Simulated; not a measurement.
# O6Si2Mg2B, PBE: a self-consistent calculation at fixed positions

Program: an electronic-structure code (development build), plane waves with its own PAW datasets. The cell is a crystal's, with a point defect. It was generated, and needn't be a real material.

## Input

Lengths are in Å, energies in eV and positions fractional. Keys for the starting density, mixing and convergence are left out.

```yaml
crystal:
  lattice:
    - [2.713676, -0.05744, 0.059203]
    - [1.450779, -4.107267, 0.006206]
    - [-0.146878, -0.03549, -6.15923]
  atoms:
    - { symbol: O, position: [0.065955, 0.858091, 0.740585] }
    - { symbol: O, position: [0.922962, 0.1459, 0.246147] }
    - { symbol: Si, position: [0.992562, 0.998017, 0.994592] }
    - { symbol: Si, position: [0.986534, 0.997494, 0.504044] }
    - { symbol: O, position: [0.371261, 0.277666, 0.545878] }
    - { symbol: O, position: [0.624348, 0.724493, 0.070877] }
    - { symbol: O, position: [0.625185, 0.72818, 0.443723] }
    - { symbol: O, position: [0.378075, 0.273485, 0.939995] }
    - { symbol: Mg, position: [0.286862, 0.474646, 0.250134] }
    - { symbol: Mg, position: [0.768512, 0.501092, 0.750914] }
    - { symbol: B, position: [0.430799, 0.966846, 0.238416] }
kpoints:
  mp_grid: { grid: [7, 5, 3], shift: [0.0, 0.0, 0.5] }
magnetization:
  spin_polarized: false
scf:
  occupations: { method: fermi_dirac }
  lower_state_search: "off"
hamiltonian:
  pseudopotentials: { kind: paw }
  xc: pbe
basis:
  ecutwfc: 420
```

## Result

- Free energy: -8666.0237 eV per cell, -787.8203 eV per atom (its zero depends on the PAW datasets)
- Energy extrapolated to zero smearing: -8665.9677 eV per cell
- Valence electrons: 67
- k-points at the start of the run: 53
- Spin: not polarised

Electrons near each atom are the smooth valence density's integral over a sphere (radii in Å: O 0.95, Si 1.40, Mg 1.40, B 1.15). The spheres may overlap, only waves up to 11 Å⁻¹ are summed, and the values aren't ionic charges.

| Atom | Electrons |
|---|---|
| O 1 | 6.20 |
| O 2 | 6.44 |
| Si 3 | 7.82 |
| Si 4 | 8.12 |
| O 5 | 6.04 |
| O 6 | 6.14 |
| O 7 | 6.09 |
| O 8 | 6.04 |
| Mg 9 | 11.28 |
| Mg 10 | 10.55 |
| B 11 | 5.90 |

Long-wave Fourier components of the smooth valence density, as its integral over the cell times exp(-iG·r), in electrons:

| h k l | d, Å | Re | Im |
|---|---|---|---|
| 0 0 1 | 6.154 | -0.33 | -3.00 |
| 0 1 0 | 4.075 | -7.09 | -0.93 |
| 0 1 1 | 3.418 | -1.60 | -1.86 |
| 0 1 -1 | 3.378 | 1.73 | 1.09 |
| 0 0 2 | 3.077 | -9.40 | -0.84 |
| 1 1 0 | 2.606 | -2.25 | 0.03 |
| 1 0 0 | 2.537 | -4.71 | -0.29 |
| 0 1 2 | 2.471 | 7.61 | -0.40 |
| 0 1 -2 | 2.441 | 4.98 | 0.72 |
| 1 1 -1 | 2.435 | -4.42 | -0.13 |
| 1 0 -1 | 2.386 | 5.87 | -3.47 |
| 1 1 1 | 2.366 | 4.68 | -0.47 |
| 1 0 1 | 2.308 | -6.01 | 3.60 |
| 0 0 3 | 2.051 | -1.44 | 0.13 |

This state isn't known to be the ground state.
